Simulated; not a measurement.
# Hg2Cr4O8, PBE +U: a self-consistent calculation at fixed positions

Program: an electronic-structure code (development build), plane waves with its own PAW datasets. The cell is strained, with displaced atoms. It was generated, and needn't be a real material.

## Input

Lengths are in Å, energies in eV and positions fractional. Keys for the starting density, mixing and convergence are left out.

```yaml
crystal:
  lattice:
    - [0.00595, 4.244052, 4.248549]
    - [4.246092, 0.00228, 4.25222]
    - [4.245396, 4.247028, 0.002975]
  atoms:
    - { symbol: Hg, position: [0.379117, 0.382794, 0.36174] }
    - { symbol: Hg, position: [0.636896, 0.626061, 0.623047] }
    - { symbol: Cr, position: [0.0017, 0.011694, 0.992665] }
    - { symbol: Cr, position: [0.517894, 0.996266, 0.001292] }
    - { symbol: Cr, position: [0.995731, 0.018655, 0.480384] }
    - { symbol: Cr, position: [0.00596, 0.506756, 0.996338] }
    - { symbol: O, position: [0.214677, 0.223879, 0.249456] }
    - { symbol: O, position: [0.186907, 0.767606, 0.775598] }
    - { symbol: O, position: [0.24517, 0.201847, 0.826971] }
    - { symbol: O, position: [0.759463, 0.199838, 0.776763] }
    - { symbol: O, position: [0.812866, 0.235666, 0.213881] }
    - { symbol: O, position: [0.779369, 0.759737, 0.774638] }
    - { symbol: O, position: [0.224875, 0.821197, 0.226169] }
    - { symbol: O, position: [0.76454, 0.768687, 0.201243] }
kpoints:
  mp_grid: { grid: [4, 4, 4], shift: [0.0, 0.5, 0.5] }
magnetization:
  spin_polarized: false
scf:
  occupations: { method: fermi_dirac }
  lower_state_search: "off"
hamiltonian:
  pseudopotentials: { kind: paw }
  xc: pbe
  hubbard:
    projectors: all-electron-ortho-atomic
    sites: [{ species: Cr, l: d, u_eff: 6.22 }]
basis:
  ecutwfc: 420
```

## Result

- Free energy: -45649.2500 eV per cell, -3260.6607 eV per atom (its zero depends on the PAW datasets)
- Energy extrapolated to zero smearing: -45649.1260 eV per cell
- Valence electrons: 144
- k-points at the start of the run: 32
- Spin: not polarised

Electrons near each atom are the smooth valence density's integral over a sphere (radii in Å: Hg 1.40, Cr 1.40, O 0.95). The spheres may overlap, only waves up to 11 Å⁻¹ are summed, and the values aren't ionic charges.

| Atom | Electrons |
|---|---|
| Hg 1 | 18.70 |
| Hg 2 | 18.84 |
| Cr 3 | 14.40 |
| Cr 4 | 14.41 |
| Cr 5 | 14.42 |
| Cr 6 | 14.32 |
| O 7 | 5.81 |
| O 8 | 5.76 |
| O 9 | 5.77 |
| O 10 | 5.80 |
| O 11 | 5.82 |
| O 12 | 5.79 |
| O 13 | 5.78 |
| O 14 | 5.80 |

Eigenvalues of the Hubbard occupation matrices (for one spin):

- Cr 3 3d: 0.10 0.23 0.30 0.55 0.98
- Cr 4 3d: 0.09 0.22 0.27 0.68 0.98
- Cr 5 3d: 0.10 0.23 0.26 0.67 0.98
- Cr 6 3d: 0.09 0.21 0.25 0.73 0.97

Long-wave Fourier components of the smooth valence density, as its integral over the cell times exp(-iG·r), in electrons:

| h k l | d, Å | Re | Im |
|---|---|---|---|
| 1 1 1 | 4.906 | -7.01 | 0.30 |
| 0 1 0 | 4.903 | 8.05 | -0.73 |
| 0 0 1 | 4.902 | 9.85 | -2.14 |
| 1 0 0 | 4.897 | 8.98 | 2.27 |
| 1 1 0 | 4.249 | -0.01 | -1.65 |
| 1 0 1 | 4.244 | -1.77 | -0.73 |
| 0 1 1 | 4.243 | -0.28 | -0.69 |
| 1 2 1 | 3.005 | -27.4 | -0.09 |
| 0 1 -1 | 3.003 | 27.9 | 0.02 |
| 2 1 1 | 3.003 | -27.7 | 0.54 |
| 1 1 2 | 3.002 | -27.2 | 0.62 |
| 1 0 -1 | 3.000 | 27.3 | -0.47 |
| 1 -1 0 | 2.999 | 26.6 | 0.19 |
| 2 2 1 | 2.563 | 28.6 | -4.34 |

A later search on this cell and these settings reached a lower state, so the state above isn't the ground state.
